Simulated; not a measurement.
# W4Hf2, a composed functional: a self-consistent calculation at fixed positions

Program: an electronic-structure code (development build), plane waves with its own PAW datasets. The cell is strained, with displaced atoms. It was generated, and needn't be a real material.

## Input

Lengths are in Å, energies in eV and positions fractional. Keys for the starting density, mixing and convergence are left out.

```yaml
crystal:
  lattice:
    - [-0.001493, 3.798041, 3.776704]
    - [3.80762, 0.011293, 3.763919]
    - [3.811434, 3.789069, 0.007479]
  atoms:
    - { symbol: W, position: [0.649648, 0.628007, 0.636987] }
    - { symbol: W, position: [0.124811, 0.588259, 0.633153] }
    - { symbol: W, position: [0.682534, 0.616482, 0.108758] }
    - { symbol: W, position: [0.60849, 0.131134, 0.615782] }
    - { symbol: Hf, position: [0.960029, 0.034165, 0.003254] }
    - { symbol: Hf, position: [0.269674, 0.268544, 0.255218] }
kpoints:
  mp_grid: { grid: [4, 4, 4], shift: [0.0, 0.5, 0.0] }
magnetization:
  spin_polarized: false
scf:
  occupations: { method: fermi_dirac }
  lower_state_search: "off"
hamiltonian:
  pseudopotentials: { kind: paw }
  xc:
    exchange: { pbe: { weight: 1.0, kappa: 0.82, mu: 0.135 } }
    correlation: pbe
basis:
  ecutwfc: 420
```

## Result

- Free energy: -72240.7737 eV per cell, -12040.1290 eV per atom (its zero depends on the PAW datasets)
- Energy extrapolated to zero smearing: -72240.7188 eV per cell
- Valence electrons: 108
- k-points at the start of the run: 32
- Spin: not polarised

Electrons near each atom are the smooth valence density's integral over a sphere (radii in Å: W 1.40, Hf 1.40). The spheres may overlap, only waves up to 11 Å⁻¹ are summed, and the values aren't ionic charges.

| Atom | Electrons |
|---|---|
| W 1 | 12.84 |
| W 2 | 12.88 |
| W 3 | 12.78 |
| W 4 | 12.77 |
| Hf 5 | 24.03 |
| Hf 6 | 23.98 |

Long-wave Fourier components of the smooth valence density, as its integral over the cell times exp(-iG·r), in electrons:

| h k l | d, Å | Re | Im |
|---|---|---|---|
| 1 0 0 | 4.383 | 6.98 | 1.05 |
| 1 1 1 | 4.381 | 15.0 | 3.85 |
| 0 0 1 | 4.369 | 7.25 | -5.90 |
| 0 1 0 | 4.363 | 1.79 | -13.5 |
| 0 1 1 | 3.810 | -1.16 | -1.63 |
| 1 0 1 | 3.788 | 1.94 | 7.70 |
| 1 1 0 | 3.767 | -6.60 | 5.75 |
| 1 1 2 | 2.687 | 31.6 | -0.21 |
| 1 -1 0 | 2.686 | 30.0 | 4.16 |
| 1 0 -1 | 2.681 | 32.1 | 5.11 |
| 2 1 1 | 2.678 | 29.6 | -2.55 |
| 1 2 1 | 2.677 | 30.1 | -6.42 |
| 0 1 -1 | 2.664 | 31.3 | -1.32 |
| 1 -1 -1 | 2.296 | 20.4 | 25.2 |

This state isn't known to be the ground state.
